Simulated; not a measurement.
# Cu4Se3K, r2SCAN +U: a self-consistent calculation at fixed positions

Program: an electronic-structure code (development build), plane waves with its own PAW datasets. The cell is disordered. It was generated, and needn't be a real material.

## Input

Lengths are in Å, energies in eV and positions fractional. Keys for the starting density, mixing and convergence are left out.

```yaml
crystal:
  lattice:
    - [5.702731, -0.155845, 1.535687]
    - [0.736672, 5.748704, 0.677417]
    - [0.543074, -0.732014, 4.984541]
  atoms:
    - { symbol: Cu, position: [0.835087, 0.751685, 0.059664] }
    - { symbol: Cu, position: [0.253907, 0.043877, 0.101302] }
    - { symbol: Cu, position: [0.96329, 0.680273, 0.502139] }
    - { symbol: Cu, position: [0.536816, 0.961407, 0.555092] }
    - { symbol: Se, position: [0.978881, 0.074675, 0.727667] }
    - { symbol: Se, position: [0.835467, 0.322705, 0.18345] }
    - { symbol: Se, position: [0.283765, 0.328819, 0.474643] }
    - { symbol: K, position: [0.451021, 0.527534, 0.90554] }
kpoints:
  mp_grid: { grid: [4, 3, 4], shift: [0.0, 0.0, 0.5] }
magnetization:
  spin_polarized: false
scf:
  occupations: { method: fermi_dirac }
  lower_state_search: "off"
hamiltonian:
  pseudopotentials: { kind: paw }
  xc: r2scan
  hubbard: { projectors: atomic, sites: [{ species: Cu, l: d, u_eff: 1.81 }] }
basis:
  ecutwfc: 500
```

## Result

- Free energy: -44498.8659 eV per cell, -5562.3582 eV per atom (its zero depends on the PAW datasets)
- Energy extrapolated to zero smearing: -44498.8111 eV per cell
- Valence electrons: 133
- k-points at the start of the run: 24
- Spin: not polarised

Electrons near each atom are the smooth valence density's integral over a sphere (radii in Å: Cu 1.40, Se 1.40, K 1.40). The spheres may overlap, only waves up to 11 Å⁻¹ are summed, and the values aren't ionic charges.

| Atom | Electrons |
|---|---|
| Cu 1 | 18.36 |
| Cu 2 | 18.22 |
| Cu 3 | 18.33 |
| Cu 4 | 18.23 |
| Se 5 | 15.02 |
| Se 6 | 14.97 |
| Se 7 | 15.12 |
| K 8 | 7.96 |

Eigenvalues of the Hubbard occupation matrices (for one spin):

- Cu 1 3d: 0.97 0.99 0.99 1.00 1.00
- Cu 2 3d: 0.98 0.99 0.99 0.99 1.00
- Cu 3 3d: 0.98 0.98 0.99 0.99 0.99
- Cu 4 3d: 0.98 0.99 0.99 1.00 1.00

Long-wave Fourier components of the smooth valence density, as the integral over the cell of the density times exp(-iG·r), in electrons:

| h k l | d, Å | Re | Im |
|---|---|---|---|
| 0 1 0 | 5.776 | 18.9 | 2.42 |
| 1 0 0 | 5.450 | 19.5 | 3.60 |
| 0 0 1 | 4.712 | -7.55 | -7.63 |
| 1 0 1 | 4.469 | 6.78 | 3.45 |
| 1 1 0 | 4.276 | -29.9 | -0.24 |
| 0 1 -1 | 3.774 | 7.01 | -8.33 |
| 1 -1 0 | 3.712 | 15.2 | -17.4 |
| 1 1 1 | 3.630 | 12.6 | -15.2 |
| 0 1 1 | 3.540 | -3.20 | 10.2 |
| 1 -1 1 | 3.446 | -2.17 | -3.01 |
| 1 0 -1 | 3.052 | 3.75 | 10.3 |
| 0 2 0 | 2.888 | -0.11 | -4.31 |
| 2 0 1 | 2.858 | -21.4 | 47.0 |
| 1 1 -1 | 2.845 | 29.6 | -35.0 |

This state isn't known to be the ground state.
